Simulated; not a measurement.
# Cr2Pb4O10, a composed functional: a self-consistent calculation at fixed positions

Program: an electronic-structure code (development build), plane waves with its own PAW datasets. The cell is disordered. It was generated, and needn't be a real material.

## Input

Lengths are in Å, energies in eV and positions fractional. Keys for the starting density, mixing and convergence are left out.

```yaml
crystal:
  lattice:
    - [6.845178, -0.247073, 0.439249]
    - [-0.001488, 6.308597, 0.68785]
    - [-0.065715, 0.793487, 6.830237]
  atoms:
    - { symbol: Cr, position: [0.05142, 0.294481, 0.105531] }
    - { symbol: Cr, position: [0.549571, 0.756433, 0.400422] }
    - { symbol: Pb, position: [0.980585, 0.905756, 0.494152] }
    - { symbol: Pb, position: [0.688504, 0.162173, 0.866927] }
    - { symbol: O, position: [0.293003, 0.557358, 0.23086] }
    - { symbol: O, position: [0.44623, 0.337115, 0.100604] }
    - { symbol: O, position: [0.668056, 0.78197, 0.754423] }
    - { symbol: O, position: [0.688663, 0.456264, 0.224339] }
    - { symbol: O, position: [0.336022, 0.350225, 0.822981] }
    - { symbol: O, position: [0.821302, 0.292703, 0.481159] }
    - { symbol: O, position: [0.143382, 0.522486, 0.508684] }
    - { symbol: O, position: [0.066585, 0.24574, 0.73245] }
    - { symbol: Pb, position: [0.281269, 0.761903, 0.848716] }
    - { symbol: Pb, position: [0.387754, 0.197583, 0.495153] }
    - { symbol: O, position: [0.36721, 0.009758, 0.108695] }
    - { symbol: O, position: [0.895681, 0.659866, 0.932737] }
kpoints:
  mp_grid: { grid: [3, 3, 3], shift: [0.5, 0.0, 0.0] }
magnetization:
  spin_polarized: false
scf:
  occupations: { method: fermi_dirac, width: 0.0548 }
  lower_state_search: "off"
hamiltonian:
  pseudopotentials: { kind: paw }
  xc:
    exchange: { pbe: { weight: 1.0, kappa: 0.748, mu: 0.2503 } }
    correlation: pbesol
basis:
  ecutwfc: 420
```

## Result

- Free energy: -60338.8350 eV per cell, -3771.1772 eV per atom (its zero depends on the PAW datasets)
- Energy extrapolated to zero smearing: -60338.6735 eV per cell
- Valence electrons: 144
- k-points at the start of the run: 14
- Spin: not polarised

Electrons near each atom are the smooth valence density's integral over a sphere (radii in Å: Cr 1.40, Pb 1.40, O 0.95). The spheres may overlap, only waves up to 11 Å⁻¹ are summed, and the values aren't ionic charges.

| Atom | Electrons |
|---|---|
| Cr 1 | 12.45 |
| Cr 2 | 12.49 |
| Pb 3 | 11.79 |
| Pb 4 | 11.74 |
| O 5 | 5.30 |
| O 6 | 5.25 |
| O 7 | 5.33 |
| O 8 | 5.21 |
| O 9 | 5.32 |
| O 10 | 5.28 |
| O 11 | 5.26 |
| O 12 | 5.29 |
| Pb 13 | 11.76 |
| Pb 14 | 11.79 |
| O 15 | 5.33 |
| O 16 | 5.26 |

Long-wave Fourier components of the smooth valence density, as its integral over the cell times exp(-iG·r), in electrons:

| h k l | d, Å | Re | Im |
|---|---|---|---|
| 1 0 0 | 6.849 | -6.90 | -11.5 |
| 0 0 1 | 6.693 | -2.69 | 2.91 |
| 0 1 0 | 6.182 | -2.66 | -11.4 |
| 0 1 1 | 5.154 | -11.1 | 0.96 |
| 1 0 1 | 4.932 | -1.64 | 1.69 |
| 1 -1 0 | 4.686 | -0.20 | 11.6 |
| 1 0 -1 | 4.654 | 2.24 | -8.37 |
| 1 1 0 | 4.498 | -4.79 | 0.03 |
| 1 1 1 | 4.138 | -12.6 | -0.02 |
| 0 1 -1 | 4.106 | -4.13 | -20.5 |
| 1 -1 -1 | 4.098 | -13.3 | 5.99 |
| 1 -1 1 | 3.623 | -12.8 | -6.26 |
| 1 1 -1 | 3.428 | 12.2 | -2.97 |
| 2 0 0 | 3.425 | 3.29 | 2.98 |

This state isn't known to be the ground state.
